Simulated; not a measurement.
# Ba2NaOsO6, a composed functional: a self-consistent calculation at fixed positions

Program: an electronic-structure code (development build), plane waves with its own PAW datasets. The cell is a known structure type with other elements put in, at an estimated volume. It was generated, and needn't be a real material.

## Input

Lengths are in Å, energies in eV and positions fractional. Keys for the starting density, mixing and convergence are left out.

```yaml
crystal:
  lattice:
    - [0.0, 4.12023343, 4.12023343]
    - [4.12023343, 0.0, 4.12023343]
    - [4.12023343, 4.12023343, 0.0]
  atoms:
    - { symbol: Ba, position: [0.25, 0.25, 0.25] }
    - { symbol: Ba, position: [0.75, 0.75, 0.75] }
    - { symbol: Na, position: [0.5, 0.5, 0.5] }
    - { symbol: Os, position: [0.0, 0.0, 0.0] }
    - { symbol: O, position: [0.767, 0.233, 0.233] }
    - { symbol: O, position: [0.233, 0.767, 0.233] }
    - { symbol: O, position: [0.233, 0.767, 0.767] }
    - { symbol: O, position: [0.767, 0.233, 0.767] }
    - { symbol: O, position: [0.233, 0.233, 0.767] }
    - { symbol: O, position: [0.767, 0.767, 0.233] }
kpoints:
  mp_grid: { grid: [4, 4, 4], shift: [0.0, 0.0, 0.0] }
magnetization:
  spin_polarized: false
scf:
  occupations: { method: fermi_dirac }
  lower_state_search: "off"
hamiltonian:
  pseudopotentials: { kind: paw }
  xc: { exchange: pbe, correlation: lyp }
basis:
  ecutwfc: 420
```

## Result

- Free energy: -28162.3378 eV per cell, -2816.2338 eV per atom (its zero depends on the PAW datasets)
- Energy extrapolated to zero smearing: -28162.2571 eV per cell
- Valence electrons: 81
- k-points at the start of the run: 8
- Spin: not polarised

Electrons near each atom are the smooth valence density's integral over a sphere (radii in Å: Ba 1.40, Na 1.40, Os 1.40, O 0.95). The spheres may overlap, only waves up to 11 Å⁻¹ are summed, and the values aren't ionic charges.

| Atom | Electrons |
|---|---|
| Ba 1 | 7.37 |
| Ba 2 | 7.37 |
| Na 3 | 8.83 |
| Os 4 | 15.79 |
| O 5 | 5.69 |
| O 6 | 5.69 |
| O 7 | 5.69 |
| O 8 | 5.69 |
| O 9 | 5.69 |
| O 10 | 5.69 |

Long-wave Fourier components of the smooth valence density, as its integral over the cell times exp(-iG·r), in electrons:

| h k l | d, Å | Re | Im |
|---|---|---|---|
| 0 0 1 | 4.758 | 7.82 | 0.00 |
| 0 1 0 | 4.758 | 7.82 | 0.00 |
| 1 0 0 | 4.758 | 7.82 | 0.00 |
| 1 1 1 | 4.758 | 7.82 | 0.00 |
| 0 1 1 | 4.120 | 18.6 | 0.00 |
| 1 0 1 | 4.120 | 18.6 | 0.00 |
| 1 1 0 | 4.120 | 18.6 | 0.00 |
| 1 2 1 | 2.913 | 13.2 | 0.00 |
| 2 1 1 | 2.913 | 13.2 | 0.00 |
| 0 1 -1 | 2.913 | 13.2 | 0.00 |
| 1 0 -1 | 2.913 | 13.2 | 0.00 |
| 1 1 2 | 2.913 | 13.2 | 0.00 |
| 1 -1 0 | 2.913 | 13.2 | 0.00 |
| 0 1 2 | 2.485 | 0.17 | 0.00 |

This state isn't known to be the ground state.
